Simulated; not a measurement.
# Ga7N8, r2SCAN: a self-consistent calculation at fixed positions

Program: an electronic-structure code (development build), plane waves with its own PAW datasets. The cell is a crystal's, with a point defect. It was generated, and needn't be a real material.

## Input

Lengths are in Å, energies in eV and positions fractional. Keys for the starting density, mixing and convergence are left out.

```yaml
crystal:
  lattice:
    - [0.0, 4.51007644, 4.51007644]
    - [4.51007644, 0.0, 4.51007644]
    - [4.51007644, 4.51007644, 0.0]
  atoms:
    - { symbol: Ga, position: [0.0, 0.0, 0.5] }
    - { symbol: Ga, position: [0.0, 0.5, 0.0] }
    - { symbol: Ga, position: [0.0, 0.5, 0.5] }
    - { symbol: Ga, position: [0.5, 0.0, 0.0] }
    - { symbol: Ga, position: [0.5, 0.0, 0.5] }
    - { symbol: Ga, position: [0.5, 0.5, 0.0] }
    - { symbol: Ga, position: [0.5, 0.5, 0.5] }
    - { symbol: "N", position: [0.125, 0.125, 0.125], spin: 0.5 }
    - { symbol: "N", position: [0.125, 0.125, 0.625], spin: 0.5 }
    - { symbol: "N", position: [0.125, 0.625, 0.125], spin: 0.5 }
    - { symbol: "N", position: [0.125, 0.625, 0.625] }
    - { symbol: "N", position: [0.625, 0.125, 0.125], spin: 0.5 }
    - { symbol: "N", position: [0.625, 0.125, 0.625] }
    - { symbol: "N", position: [0.625, 0.625, 0.125] }
    - { symbol: "N", position: [0.625, 0.625, 0.625] }
kpoints:
  mp_grid: { grid: [4, 4, 4], shift: [0.0, 0.0, 0.0] }
magnetization:
  spin_polarized: true
scf:
  occupations: { method: fermi_dirac, width: 0.0144 }
hamiltonian:
  pseudopotentials: { kind: paw }
  xc: r2scan
basis:
  ecutwfc: 500
total_charge: -1
```

## Result

- Free energy: -29604.9485 eV per cell, -1973.6632 eV per atom (its zero depends on the PAW datasets)
- Energy extrapolated to zero smearing: -29604.9481 eV per cell
- Valence electrons: 132
- k-points at the start of the run: 8
- Spin: collinear
- Total spin moment of the cell: about 2.0 μB

Electrons near each atom are the smooth valence density's integral over a sphere (radii in Å: Ga 1.40, N 1.02). The spheres may overlap, only waves up to 11 Å⁻¹ are summed, and the values aren't ionic charges. The spin moments are the program's own, from other spheres that don't overlap.

| Atom | Electrons | Spin moment, μB |
|---|---|---|
| Ga 1 | 12.98 | 0.00 |
| Ga 2 | 12.98 | 0.00 |
| Ga 3 | 12.98 | 0.00 |
| Ga 4 | 12.98 | 0.00 |
| Ga 5 | 12.98 | 0.00 |
| Ga 6 | 12.98 | 0.00 |
| Ga 7 | 12.95 | 0.00 |
| N 8 | 4.83 | 0.43 |
| N 9 | 4.83 | 0.43 |
| N 10 | 4.83 | 0.43 |
| N 11 | 5.05 | -0.01 |
| N 12 | 4.83 | 0.43 |
| N 13 | 5.05 | -0.01 |
| N 14 | 5.05 | -0.01 |
| N 15 | 5.05 | -0.01 |

Long-wave Fourier components of the smooth valence density, as its integral over the cell times exp(-iG·r), in electrons:

| h k l | d, Å | Re | Im |
|---|---|---|---|
| 0 0 1 | 5.208 | -11.1 | -0.01 |
| 0 1 0 | 5.208 | -11.1 | -0.01 |
| 1 0 0 | 5.208 | -11.1 | -0.01 |
| 1 1 1 | 5.208 | -11.1 | 0.01 |
| 0 1 1 | 4.510 | -10.6 | 0.00 |
| 1 0 1 | 4.510 | -10.6 | 0.00 |
| 1 1 0 | 4.510 | -10.6 | 0.00 |
| 0 1 -1 | 3.189 | -9.26 | 0.00 |
| 1 0 -1 | 3.189 | -9.26 | 0.00 |
| 1 1 2 | 3.189 | -9.26 | 0.00 |
| 1 2 1 | 3.189 | -9.26 | 0.00 |
| 1 -1 0 | 3.189 | -9.26 | 0.00 |
| 2 1 1 | 3.189 | -9.26 | 0.00 |
| 0 1 2 | 2.720 | -8.45 | 0.11 |

This state isn't known to be the ground state.
